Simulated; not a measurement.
# I2Zn2O8H2, PBE: a self-consistent calculation at fixed positions

Program: an electronic-structure code (development build), plane waves with its own PAW datasets. The cell is a slab in vacuum. It was generated, and needn't be a real material.

## Input

Lengths are in Å, energies in eV and positions fractional. Keys for the starting density, mixing and convergence are left out.

```yaml
crystal:
  lattice:
    - [6.046872, 0.0, 0.0]
    - [1.809981, -7.597171, 0.0]
    - [0.0, 0.0, 14.279691]
  atoms:
    - { symbol: I, position: [0.555488, 0.578885, 0.195597] }
    - { symbol: I, position: [0.74434, 0.071304, 0.157472] }
    - { symbol: Zn, position: [0.149467, 0.352558, 0.177165] }
    - { symbol: Zn, position: [0.038366, 0.661252, 0.047928] }
    - { symbol: O, position: [0.25194, 0.587868, 0.159849] }
    - { symbol: O, position: [0.949594, 0.953107, 0.07769] }
    - { symbol: O, position: [0.483261, 0.834599, 0.208698] }
    - { symbol: O, position: [0.821315, 0.283387, 0.159813] }
    - { symbol: O, position: [0.388474, 0.678393, 0.086086] }
    - { symbol: O, position: [0.733023, 0.109604, 0.0503] }
    - { symbol: O, position: [0.301047, 0.067023, 0.173014] }
    - { symbol: O, position: [0.897155, 0.467084, 0.095535] }
    - { symbol: H, position: [0.442135, 0.032586, 0.129915] }
    - { symbol: H, position: [0.756803, 0.481499, 0.095219] }
kpoints:
  mp_grid: { grid: [3, 3, 1], shift: [0.0, 0.0, 0.0] }
magnetization:
  spin_polarized: false
scf:
  occupations: { method: fermi_dirac }
  lower_state_search: "off"
hamiltonian:
  pseudopotentials: { kind: paw }
  xc: pbe
basis:
  ecutwfc: 420
```

## Result

- Free energy: -26203.4746 eV per cell, -1871.6768 eV per atom (its zero depends on the PAW datasets)
- Energy extrapolated to zero smearing: -26203.3948 eV per cell
- Valence electrons: 108
- k-points at the start of the run: 5
- Spin: not polarised

Electrons near each atom are the smooth valence density's integral over a sphere (radii in Å: I 1.40, Zn 1.40, O 0.95, H 0.66). The spheres may overlap, only waves up to 11 Å⁻¹ are summed, and the values aren't ionic charges.

| Atom | Electrons |
|---|---|
| I 1 | 15.71 |
| I 2 | 17.22 |
| Zn 3 | 11.26 |
| Zn 4 | 11.16 |
| O 5 | 5.76 |
| O 6 | 5.74 |
| O 7 | 5.54 |
| O 8 | 5.79 |
| O 9 | 5.65 |
| O 10 | 6.08 |
| O 11 | 5.63 |
| O 12 | 6.01 |
| H 13 | 0.96 |
| H 14 | 1.55 |

Long-wave Fourier components of the smooth valence density, as its integral over the cell times exp(-iG·r), in electrons:

| h k l | d, Å | Re | Im |
|---|---|---|---|
| 0 0 1 | 14.280 | 63.9 | -76.5 |
| 0 1 0 | 7.597 | -8.17 | 2.90 |
| 0 0 2 | 7.140 | -15.5 | -76.3 |
| 0 1 1 | 6.707 | -5.06 | 10.4 |
| 0 1 -1 | 6.707 | -1.57 | -2.99 |
| 1 0 0 | 5.882 | 1.64 | 9.06 |
| 1 0 1 | 5.439 | 15.2 | 14.3 |
| 1 0 -1 | 5.439 | 5.55 | 0.02 |
| 1 1 0 | 5.281 | 10.5 | 4.52 |
| 0 1 2 | 5.203 | 1.45 | 11.9 |
| 0 1 -2 | 5.203 | 6.26 | 3.29 |
| 1 1 1 | 4.953 | 2.77 | 4.66 |
| 1 1 -1 | 4.953 | 12.3 | 17.4 |
| 0 0 3 | 4.760 | -46.1 | -19.5 |

This state isn't known to be the ground state.
